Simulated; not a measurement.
# LaFeO2, PBEsol with spin-orbit coupling: a self-consistent calculation at fixed positions

Program: an electronic-structure code (development build), plane waves with its own PAW datasets. The cell is a known structure type with other elements put in, then strained and with its atoms displaced. It was generated, and needn't be a real material.

## Input

Lengths are in Å, energies in eV and positions fractional. Keys for the starting density, mixing and convergence are left out.

```yaml
crystal:
  lattice:
    - [0.877714, -3.149404, 0.016883]
    - [-0.006691, 1.711642, -2.805568]
    - [5.177148, 3.159345, 0.003657]
  atoms:
    - { symbol: La, position: [0.012407, 0.016014, 0.002381] }
    - { symbol: Fe, position: [0.485704, 0.492804, 0.497587], spin: 4, spin_axis: [0.85361, 0.52091, 0.0006] }
    - { symbol: O, position: [0.219392, 0.754107, 0.663647] }
    - { symbol: O, position: [0.767549, 0.214701, 0.334219] }
kpoints:
  mp_grid: { grid: [6, 6, 3], shift: [0.5, 0.5, 0.5] }
magnetization:
  noncollinear: true
  spin_orbit: true
scf:
  occupations: { method: fermi_dirac }
hamiltonian:
  pseudopotentials: { kind: paw_fr }
  xc: pbesol
basis:
  ecutwfc: 420
```

## Result

- Free energy: -11738.5886 eV per cell, -2934.6472 eV per atom (its zero depends on the PAW datasets)
- Energy extrapolated to zero smearing: -11738.5395 eV per cell
- Valence electrons: 39
- k-points at the start of the run: 108
- Spin: spinor wavefunctions
- Total spin moment of the cell: about (-0.5, 3.8, -1.7) μB

Electrons near each atom are the smooth valence density's integral over a sphere (radii in Å: La 1.40, Fe 1.40, O 0.95). The spheres may overlap, only waves up to 11 Å⁻¹ are summed, and the values aren't ionic charges. The spin moments are the program's own, under a smooth weight round each atom that overlaps its neighbours', so an atom can show some of a neighbour's spin and they needn't add up to the total.

| Atom | Electrons | Spin moment (x, y, z), μB |
|---|---|---|
| La 1 | 8.39 | 0.00, 0.02, -0.01 |
| Fe 2 | 15.57 | -0.39, 3.16, -1.44 |
| O 3 | 5.62 | -0.05, 0.41, -0.19 |
| O 4 | 5.63 | -0.05, 0.41, -0.19 |

Long-wave Fourier components of the smooth valence density, as its integral over the cell times exp(-iG·r), in electrons:

| h k l | d, Å | Re | Im |
|---|---|---|---|
| 0 0 1 | 5.762 | -11.9 | -0.37 |
| 0 0 2 | 2.881 | 10.6 | 0.16 |
| 1 -1 -1 | 2.807 | -5.18 | -0.33 |
| 0 1 0 | 2.798 | -6.35 | -0.74 |
| 1 0 0 | 2.781 | -6.09 | -1.19 |
| 1 -1 0 | 2.703 | 5.91 | 1.01 |
| 0 1 1 | 2.689 | 6.26 | -0.53 |
| 1 0 -1 | 2.683 | 6.13 | 0.32 |
| 1 -1 -2 | 2.376 | 17.3 | -0.10 |
| 0 1 -1 | 2.374 | 17.9 | 0.62 |
| 1 0 1 | 2.357 | 17.6 | 1.07 |
| 1 -1 1 | 2.198 | -2.27 | -0.78 |
| 1 0 -2 | 2.188 | -1.82 | -0.49 |
| 0 1 2 | 2.187 | -1.74 | -0.33 |

This state isn't known to be the ground state.
